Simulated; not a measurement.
# PF2Fe, r2SCAN +U: a self-consistent calculation at fixed positions

Program: an electronic-structure code (development build), plane waves with its own PAW datasets. The cell is a known structure type with other elements put in, then strained and with its atoms displaced. It was generated, and needn't be a real material.

## Input

Lengths are in Å, energies in eV and positions fractional. Keys for the starting density, mixing and convergence are left out.

```yaml
crystal:
  lattice:
    - [3.095388, 0.060233, -0.039755]
    - [-1.495531, 2.585719, -0.03007]
    - [-1.611366, 0.724228, 6.39104]
  atoms:
    - { symbol: P, position: [0.970427, 0.998179, 0.997389] }
    - { symbol: F, position: [0.053932, 0.844009, 0.31185] }
    - { symbol: F, position: [0.887666, 0.120037, 0.658112] }
    - { symbol: Fe, position: [0.541747, 0.568727, 0.49584] }
kpoints:
  mp_grid: { grid: [7, 7, 3], shift: [0.0, 0.5, 0.0] }
magnetization:
  spin_polarized: true
scf:
  occupations: { method: fermi_dirac }
hamiltonian:
  pseudopotentials: { kind: paw }
  xc: r2scan
  hubbard:
    projectors: all-electron-ortho-atomic
    sites: [{ species: Fe, l: d, u_eff: 5.04 }]
basis:
  ecutwfc: 500
```

## Result

- Free energy: -6860.7577 eV per cell, -1715.1894 eV per atom (its zero depends on the PAW datasets)
- Energy extrapolated to zero smearing: -6860.7348 eV per cell
- Valence electrons: 35
- k-points at the start of the run: 74
- Spin: collinear
- Total spin moment of the cell: about 3.8 μB

Electrons near each atom are the smooth valence density's integral over a sphere (radii in Å: P 1.39, F 0.96, Fe 1.40). The spheres may overlap, only waves up to 11 Å⁻¹ are summed, and the values aren't ionic charges. The spin moments are the program's own, from other spheres that don't overlap.

| Atom | Electrons | Spin moment, μB |
|---|---|---|
| P 1 | 4.08 | 0.00 |
| F 2 | 6.79 | 0.05 |
| F 3 | 6.82 | 0.07 |
| Fe 4 | 15.68 | 3.13 |

Eigenvalues of the Hubbard occupation matrices (spin up; spin down):

- Fe 4 3d: 0.99 1.00 1.00 1.00 1.00; 0.02 0.05 0.07 0.27 0.99

Long-wave Fourier components of the smooth valence density, as its integral over the cell times exp(-iG·r), in electrons:

| h k l | d, Å | Re | Im |
|---|---|---|---|
| 0 0 1 | 6.383 | -16.6 | -0.88 |
| 0 0 2 | 3.192 | 7.60 | -0.48 |
| 1 0 0 | 2.666 | -0.56 | 4.59 |
| 1 0 -1 | 2.634 | 11.5 | -2.80 |
| 0 1 0 | 2.602 | -2.00 | 5.10 |
| 1 -1 -1 | 2.594 | -1.44 | -1.54 |
| 1 -1 0 | 2.523 | 12.7 | 2.03 |
| 0 1 1 | 2.498 | 13.8 | -3.23 |
| 0 1 -1 | 2.330 | 0.35 | -4.47 |
| 1 0 1 | 2.317 | 2.62 | -4.29 |
| 1 -1 -2 | 2.299 | 1.86 | 2.19 |
| 1 0 -2 | 2.255 | -16.4 | 3.04 |
| 1 -1 1 | 2.159 | -16.6 | -3.02 |
| 0 0 3 | 2.128 | -0.20 | 1.73 |

This state isn't known to be the ground state.
